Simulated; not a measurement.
# O4Cd2, r2SCAN: a self-consistent calculation at fixed positions

Program: an electronic-structure code (development build), plane waves with its own PAW datasets. The cell is a known structure type with other elements put in, then strained and with its atoms displaced. It was generated, and needn't be a real material.

## Input

Lengths are in Å, energies in eV and positions fractional. Keys for the starting density, mixing and convergence are left out.

```yaml
crystal:
  lattice:
    - [5.268517, 0.160349, -0.076744]
    - [0.160349, 5.140877, -0.016352]
    - [-0.052276, -0.011139, 3.442343]
  atoms:
    - { symbol: O, position: [0.296205, 0.322033, 0.004956] }
    - { symbol: O, position: [0.196429, 0.834328, 0.524076] }
    - { symbol: O, position: [0.721837, 0.739482, 0.98442] }
    - { symbol: O, position: [0.814994, 0.158851, 0.551767] }
    - { symbol: Cd, position: [0.021311, 0.021034, 0.965025] }
    - { symbol: Cd, position: [0.461599, 0.51386, 0.524275] }
kpoints:
  mp_grid: { grid: [4, 4, 5], shift: [0.5, 0.0, 0.0] }
magnetization:
  spin_polarized: false
scf:
  occupations: { method: fermi_dirac, width: 0.0357 }
  lower_state_search: "off"
hamiltonian:
  pseudopotentials: { kind: paw }
  xc: r2scan
basis:
  ecutwfc: 500
```

## Result

- Free energy: -18798.5903 eV per cell, -3133.0984 eV per atom (its zero depends on the PAW datasets)
- Energy extrapolated to zero smearing: -18798.5693 eV per cell
- Valence electrons: 64
- k-points at the start of the run: 40
- Spin: not polarised

Electrons near each atom are the smooth valence density's integral over a sphere (radii in Å: O 0.95, Cd 1.40). The spheres may overlap, only waves up to 11 Å⁻¹ are summed, and the values aren't ionic charges.

| Atom | Electrons |
|---|---|
| O 1 | 5.48 |
| O 2 | 5.53 |
| O 3 | 5.32 |
| O 4 | 5.48 |
| Cd 5 | 19.10 |
| Cd 6 | 18.64 |

Long-wave Fourier components of the smooth valence density, as its integral over the cell times exp(-iG·r), in electrons:

| h k l | d, Å | Re | Im |
|---|---|---|---|
| 1 0 0 | 5.259 | 1.77 | -6.39 |
| 0 1 0 | 5.134 | 2.87 | -0.10 |
| 1 1 0 | 3.792 | 30.8 | 0.44 |
| 1 -1 0 | 3.566 | 32.3 | 6.36 |
| 0 0 1 | 3.441 | 0.01 | 7.93 |
| 1 0 -1 | 2.919 | 20.6 | 0.13 |
| 0 1 -1 | 2.865 | 18.5 | -4.63 |
| 0 1 1 | 2.852 | 19.0 | -0.85 |
| 1 0 1 | 2.841 | 19.5 | 3.26 |
| 2 0 0 | 2.630 | 9.72 | 3.70 |
| 1 1 -1 | 2.581 | -15.1 | -8.88 |
| 0 2 0 | 2.567 | 13.6 | -2.75 |
| 1 1 1 | 2.517 | -13.8 | 2.81 |
| 1 -1 -1 | 2.497 | 13.5 | -6.20 |

This state isn't known to be the ground state.
